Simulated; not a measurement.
# Ni2Ti2, r2SCAN: a self-consistent calculation at fixed positions

Program: an electronic-structure code (development build), plane waves with its own PAW datasets. The cell matches entry 1522310 of the Crystallography Open Database, at 1.006 times its volume per atom.

## Input

Lengths are in Å, energies in eV and positions fractional. Keys for the starting density, mixing and convergence are left out.

```yaml
crystal:
  lattice:
    - [4.65497915, 0.0, 0.0]
    - [0.0, 4.11593938, 0.0]
    - [-0.39305818, 0.0, 2.87686929]
  atoms:
    - { symbol: Ni, position: [0.6752, 0.25, 0.0372] }
    - { symbol: Ni, position: [0.3248, 0.75, 0.9628] }
    - { symbol: Ti, position: [0.2164, 0.25, 0.4176] }
    - { symbol: Ti, position: [0.7836, 0.75, 0.5824] }
kpoints:
  mp_grid: { grid: [4, 5, 6], shift: [0.5, 0.5, 0.5] }
magnetization:
  spin_polarized: true
scf:
  occupations: { method: fermi_dirac }
hamiltonian:
  pseudopotentials: { kind: paw }
  xc: r2scan
basis:
  ecutwfc: 500
```

## Result

- Free energy: -16700.9222 eV per cell, -4175.2305 eV per atom (its zero depends on the PAW datasets)
- Energy extrapolated to zero smearing: -16700.8610 eV per cell
- Valence electrons: 60
- k-points at the start of the run: 36
- Spin: collinear, with every site's spin moment under 0.01 μB

Electrons near each atom are the smooth valence density's integral over a sphere (radii in Å: Ni 1.38, Ti 1.40). The spheres may overlap, only waves up to 11 Å⁻¹ are summed, and the values aren't ionic charges.

| Atom | Electrons |
|---|---|
| Ni 1 | 17.92 |
| Ni 2 | 17.92 |
| Ti 3 | 11.04 |
| Ti 4 | 11.04 |

Long-wave Fourier components of the smooth valence density, as its integral over the cell times exp(-iG·r), in electrons:

| h k l | d, Å | Re | Im |
|---|---|---|---|
| 1 0 0 | 4.612 | -10.4 | 0.00 |
| 1 1 0 | 3.071 | 10.2 | 0.00 |
| 1 -1 0 | 3.071 | -10.2 | 0.00 |
| 0 0 1 | 2.877 | 13.9 | 0.00 |
| 1 0 -1 | 2.604 | -12.4 | 0.00 |
| 0 1 1 | 2.358 | -11.2 | 0.00 |
| 0 1 -1 | 2.358 | 11.2 | 0.00 |
| 2 0 0 | 2.306 | -24.1 | 0.00 |
| 1 0 1 | 2.305 | -12.9 | 0.00 |
| 1 1 -1 | 2.201 | 27.4 | 0.00 |
| 1 -1 -1 | 2.201 | -27.4 | 0.00 |
| 0 2 0 | 2.058 | -31.2 | 0.00 |
| 2 1 0 | 2.012 | -20.8 | 0.00 |
| 2 -1 0 | 2.012 | 20.8 | 0.00 |

This state isn't known to be the ground state.
